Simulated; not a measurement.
# Pd3Sb4Se4, r2SCAN: a self-consistent calculation at fixed positions

Program: an electronic-structure code (development build), plane waves with its own PAW datasets. The cell is a crystal's, with a point defect. It was generated, and needn't be a real material.

## Input

Lengths are in Å, energies in eV and positions fractional. Keys for the starting density, mixing and convergence are left out.

```yaml
crystal:
  lattice:
    - [6.315984, 0.053471, 0.042301]
    - [0.053471, 6.311939, 0.011598]
    - [0.042301, 0.011598, 6.283745]
  atoms:
    - { symbol: Pd, position: [0.505339, 0.011714, 0.499041] }
    - { symbol: Pd, position: [0.482043, 0.508193, 0.998596] }
    - { symbol: Pd, position: [0.008649, 0.49312, 0.515433] }
    - { symbol: Sb, position: [0.62057, 0.623234, 0.630502] }
    - { symbol: Sb, position: [0.877693, 0.380525, 0.125465] }
    - { symbol: Sb, position: [0.121731, 0.877195, 0.380969] }
    - { symbol: Sb, position: [0.381982, 0.121135, 0.882535] }
    - { symbol: Se, position: [0.376334, 0.374914, 0.390642] }
    - { symbol: Se, position: [0.119888, 0.61683, 0.89086] }
    - { symbol: Se, position: [0.880107, 0.120918, 0.608537] }
    - { symbol: Se, position: [0.623526, 0.885075, 0.115499] }
kpoints:
  mp_grid: { grid: [3, 3, 3], shift: [0.0, 0.5, 0.0] }
magnetization:
  spin_polarized: false
scf:
  occupations: { method: gaussian, width: 0.2025 }
  lower_state_search: "off"
hamiltonian:
  pseudopotentials: { kind: paw }
  xc: r2scan
basis:
  ecutwfc: 500
```

## Result

- Free energy: -68869.6984 eV per cell, -6260.8817 eV per atom (its zero depends on the PAW datasets)
- Energy extrapolated to zero smearing: -68869.6697 eV per cell
- Valence electrons: 178
- k-points at the start of the run: 14
- Spin: not polarised

Electrons near each atom are the smooth valence density's integral over a sphere (radii in Å: Pd 1.40, Sb 1.40, Se 1.40). The spheres may overlap, only waves up to 11 Å⁻¹ are summed, and the values aren't ionic charges.

| Atom | Electrons |
|---|---|
| Pd 1 | 17.47 |
| Pd 2 | 17.47 |
| Pd 3 | 17.46 |
| Sb 4 | 13.07 |
| Sb 5 | 12.99 |
| Sb 6 | 13.01 |
| Sb 7 | 13.04 |
| Se 8 | 15.10 |
| Se 9 | 15.08 |
| Se 10 | 15.07 |
| Se 11 | 15.02 |

Long-wave Fourier components of the smooth valence density, as its integral over the cell times exp(-iG·r), in electrons:

| h k l | d, Å | Re | Im |
|---|---|---|---|
| 1 0 0 | 6.315 | -15.8 | -1.95 |
| 0 1 0 | 6.311 | -15.8 | -1.65 |
| 0 0 1 | 6.283 | -16.0 | 1.32 |
| 1 1 0 | 4.502 | -15.6 | 7.14 |
| 1 0 1 | 4.484 | -14.9 | 1.71 |
| 0 1 1 | 4.461 | -15.7 | 5.03 |
| 0 1 -1 | 4.445 | -14.6 | 10.1 |
| 1 -1 0 | 4.427 | -15.2 | 6.96 |
| 1 0 -1 | 4.425 | -15.1 | -3.61 |
| 1 1 1 | 3.681 | 5.46 | 0.57 |
| 1 1 -1 | 3.639 | 4.17 | -1.12 |
| 1 -1 1 | 3.631 | 4.48 | -0.40 |
| 1 -1 -1 | 3.607 | 5.06 | 2.46 |
| 2 0 0 | 3.157 | 39.8 | 0.64 |

This state isn't known to be the ground state.
